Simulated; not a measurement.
# Sn8Co4, r2SCAN: a self-consistent calculation at fixed positions

Program: an electronic-structure code (development build), plane waves with its own PAW datasets. The cell is a known structure type with other elements put in, at an estimated volume. It was generated, and needn't be a real material.

## Input

Lengths are in Å, energies in eV and positions fractional. Keys for the starting density, mixing and convergence are left out.

```yaml
crystal:
  lattice:
    - [-4.781264, 0.0, 2.686092]
    - [0.0, 0.0, 5.372184]
    - [0.0, 9.075349, 2.686092]
  atoms:
    - { symbol: Sn, position: [0.75, 0.5369, 0.4262] }
    - { symbol: Sn, position: [0.75, 0.7131, 0.0738] }
    - { symbol: Sn, position: [0.25, 0.4631, 0.5738] }
    - { symbol: Sn, position: [0.25, 0.2869, 0.9262] }
    - { symbol: Sn, position: [0.0702, 0.9649, 0.25] }
    - { symbol: Sn, position: [0.4298, 0.2851, 0.25] }
    - { symbol: Sn, position: [0.9298, 0.0351, 0.75] }
    - { symbol: Sn, position: [0.5702, 0.7149, 0.75] }
    - { symbol: Co, position: [0.75, 0.2529, 0.9942] }
    - { symbol: Co, position: [0.75, 0.9971, 0.5058] }
    - { symbol: Co, position: [0.25, 0.7471, 0.0058] }
    - { symbol: Co, position: [0.25, 0.0029, 0.4942] }
kpoints:
  mp_grid: { grid: [4, 4, 2], shift: [0.0, 0.0, 0.0] }
magnetization:
  spin_polarized: false
scf:
  occupations: { method: fermi_dirac, width: 0.0187 }
  lower_state_search: "off"
hamiltonian:
  pseudopotentials: { kind: paw }
  xc: r2scan
basis:
  ecutwfc: 500
```

## Result

- Free energy: -68833.0569 eV per cell, -5736.0881 eV per atom (its zero depends on the PAW datasets)
- Energy extrapolated to zero smearing: -68833.0540 eV per cell
- Valence electrons: 180
- k-points at the start of the run: 14
- Spin: not polarised

Electrons near each atom are the smooth valence density's integral over a sphere (radii in Å: Sn 1.40, Co 1.39). The spheres may overlap, only waves up to 11 Å⁻¹ are summed, and the values aren't ionic charges.

| Atom | Electrons |
|---|---|
| Sn 1 | 12.23 |
| Sn 2 | 12.23 |
| Sn 3 | 12.23 |
| Sn 4 | 12.23 |
| Sn 5 | 12.24 |
| Sn 6 | 12.23 |
| Sn 7 | 12.24 |
| Sn 8 | 12.23 |
| Co 9 | 16.65 |
| Co 10 | 16.65 |
| Co 11 | 16.65 |
| Co 12 | 16.65 |

Long-wave Fourier components of the smooth valence density, as its integral over the cell times exp(-iG·r), in electrons:

| h k l | d, Å | Re | Im |
|---|---|---|---|
| 0 0 2 | 4.538 | 41.9 | 0.00 |
| 0 1 0 | 4.535 | 19.5 | 0.00 |
| 0 1 1 | 4.535 | -19.5 | 0.00 |
| 1 1 0 | 4.535 | 19.5 | 0.00 |
| 1 1 1 | 4.535 | 19.5 | 0.00 |
| 1 0 1 | 4.230 | -1.22 | 0.00 |
| 1 0 -1 | 4.230 | 1.22 | 0.00 |
| 0 1 2 | 3.704 | 12.5 | 0.00 |
| 0 1 -1 | 3.704 | -12.5 | 0.00 |
| 1 1 2 | 3.704 | 12.5 | 0.00 |
| 1 1 -1 | 3.704 | 12.5 | 0.00 |
| 0 1 3 | 2.869 | 10.1 | 0.00 |
| 0 1 -2 | 2.869 | -10.1 | 0.00 |
| 1 1 3 | 2.869 | -10.1 | 0.00 |

This state isn't known to be the ground state.
